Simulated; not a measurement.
# Ag2Tb2, PBE +U: a self-consistent calculation at fixed positions

Program: an electronic-structure code (development build), plane waves with its own PAW datasets. The cell matches entry 1509554 of the Crystallography Open Database, at 1.046 times its volume per atom.

## Input

Lengths are in Å, energies in eV and positions fractional. Keys for the starting density, mixing and convergence are left out.

```yaml
crystal:
  lattice:
    - [3.6641354, 0.0, 0.0]
    - [0.0, 3.6641354, 0.0]
    - [0.0, 0.0, 7.32827081]
  atoms:
    - { symbol: Ag, position: [0.0, 0.0, 0.0] }
    - { symbol: Ag, position: [0.0, 0.0, 0.5] }
    - { symbol: Tb, position: [0.5, 0.5, 0.25], spin: 6.0 }
    - { symbol: Tb, position: [0.5, 0.5, 0.75], spin: -6.0 }
kpoints:
  mp_grid: { grid: [5, 5, 3], shift: [0.0, 0.0, 0.0] }
magnetization:
  spin_polarized: true
scf:
  occupations: { method: cold, width: 0.1483 }
hamiltonian:
  pseudopotentials: { kind: paw }
  xc: pbe
  hubbard:
    projectors: all-electron-ortho-atomic
    sites: [{ species: Tb, l: f, u_eff: 6.47 }]
basis:
  ecutwfc: 420
```

## Result

- Free energy: -35069.0828 eV per cell, -8767.2707 eV per atom (its zero depends on the PAW datasets)
- Energy extrapolated to zero smearing: -35069.0829 eV per cell
- Valence electrons: 76
- k-points at the start of the run: 38 (the crystal's symmetry wasn't imposed)
- Spin: collinear
- Total spin moment of the cell: about 0.0 μB

Electrons near each atom are the smooth valence density's integral over a sphere (radii in Å: Ag 1.40, Tb 1.40). The spheres may overlap, only waves up to 11 Å⁻¹ are summed, and the values aren't ionic charges. The spin moments are the program's own, from other spheres that don't overlap.

| Atom | Electrons | Spin moment, μB |
|---|---|---|
| Ag 1 | 18.10 | 0.00 |
| Ag 2 | 18.10 | 0.00 |
| Tb 3 | 16.63 | 6.15 |
| Tb 4 | 16.63 | -6.15 |

Long-wave Fourier components of the smooth valence density, as its integral over the cell times exp(-iG·r), in electrons:

| h k l | d, Å | Re | Im |
|---|---|---|---|
| 0 0 2 | 3.664 | 2.48 | 0.00 |
| 0 1 0 | 3.664 | 2.47 | 0.00 |
| 1 0 0 | 3.664 | 2.47 | 0.00 |
| 0 1 2 | 2.591 | 42.5 | 0.00 |
| 0 1 -2 | 2.591 | 42.5 | 0.00 |
| 1 0 2 | 2.591 | 42.5 | 0.00 |
| 1 0 -2 | 2.591 | 42.5 | 0.00 |
| 1 1 0 | 2.591 | 42.5 | 0.00 |
| 1 -1 0 | 2.591 | 42.5 | 0.00 |
| 1 1 2 | 2.115 | 1.36 | 0.00 |
| 1 1 -2 | 2.115 | 1.36 | 0.00 |
| 1 -1 2 | 2.115 | 1.36 | 0.00 |
| 1 -1 -2 | 2.115 | 1.32 | 0.00 |
| 0 0 4 | 1.832 | 27.9 | 0.00 |

This state isn't known to be the ground state. An open f shell has many self-consistent states, and a run often ends in a higher one.
